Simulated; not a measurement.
# Ca2Br2F2, PBEsol: a self-consistent calculation at fixed positions

Program: an electronic-structure code (development build), plane waves with its own PAW datasets. The cell is a known structure type with other elements put in, at an estimated volume. It was generated, and needn't be a real material.

## Input

Lengths are in Å, energies in eV and positions fractional. Keys for the starting density, mixing and convergence are left out.

```yaml
crystal:
  lattice:
    - [3.948627, 0.0, 0.0]
    - [0.0, 3.948627, 0.0]
    - [0.0, 0.0, 6.913646]
  atoms:
    - { symbol: Ca, position: [0.25, 0.25, 0.1962] }
    - { symbol: Ca, position: [0.75, 0.75, 0.8038] }
    - { symbol: Br, position: [0.25, 0.25, 0.6432] }
    - { symbol: Br, position: [0.75, 0.75, 0.3568] }
    - { symbol: F, position: [0.75, 0.25, 0.0] }
    - { symbol: F, position: [0.25, 0.75, 0.0] }
kpoints:
  mp_grid: { grid: [5, 5, 3], shift: [0.5, 0.5, 0.5] }
magnetization:
  spin_polarized: false
scf:
  occupations: { method: fermi_dirac }
  lower_state_search: "off"
hamiltonian:
  pseudopotentials: { kind: paw }
  xc: pbesol
basis:
  ecutwfc: 420
```

## Result

- Free energy: -10673.6584 eV per cell, -1778.9431 eV per atom (its zero depends on the PAW datasets)
- Energy extrapolated to zero smearing: -10673.6584 eV per cell
- Valence electrons: 48
- k-points at the start of the run: 12
- Spin: not polarised

Electrons near each atom are the smooth valence density's integral over a sphere (radii in Å: Ca 1.40, Br 1.40, F 0.96). The spheres may overlap, only waves up to 11 Å⁻¹ are summed, and the values aren't ionic charges.

| Atom | Electrons |
|---|---|
| Ca 1 | 8.44 |
| Ca 2 | 8.44 |
| Br 3 | 6.17 |
| Br 4 | 6.17 |
| F 5 | 6.71 |
| F 6 | 6.71 |

Long-wave Fourier components of the smooth valence density, as its integral over the cell times exp(-iG·r), in electrons:

| h k l | d, Å | Re | Im |
|---|---|---|---|
| 0 0 1 | 6.914 | 11.8 | 0.00 |
| 0 0 2 | 3.457 | 0.38 | 0.00 |
| 0 1 1 | 3.429 | -6.05 | 0.00 |
| 0 1 -1 | 3.429 | 6.05 | 0.00 |
| 1 0 1 | 3.429 | -6.05 | 0.00 |
| 1 0 -1 | 3.429 | 6.05 | 0.00 |
| 1 1 0 | 2.792 | -4.93 | 0.00 |
| 1 -1 0 | 2.792 | 4.93 | 0.00 |
| 0 1 2 | 2.601 | -10.3 | 0.00 |
| 0 1 -2 | 2.601 | 10.3 | 0.00 |
| 1 0 2 | 2.601 | -10.3 | 0.00 |
| 1 0 -2 | 2.601 | 10.3 | 0.00 |
| 1 1 1 | 2.589 | 9.41 | 0.00 |
| 1 1 -1 | 2.589 | 9.41 | 0.00 |

This state isn't known to be the ground state.
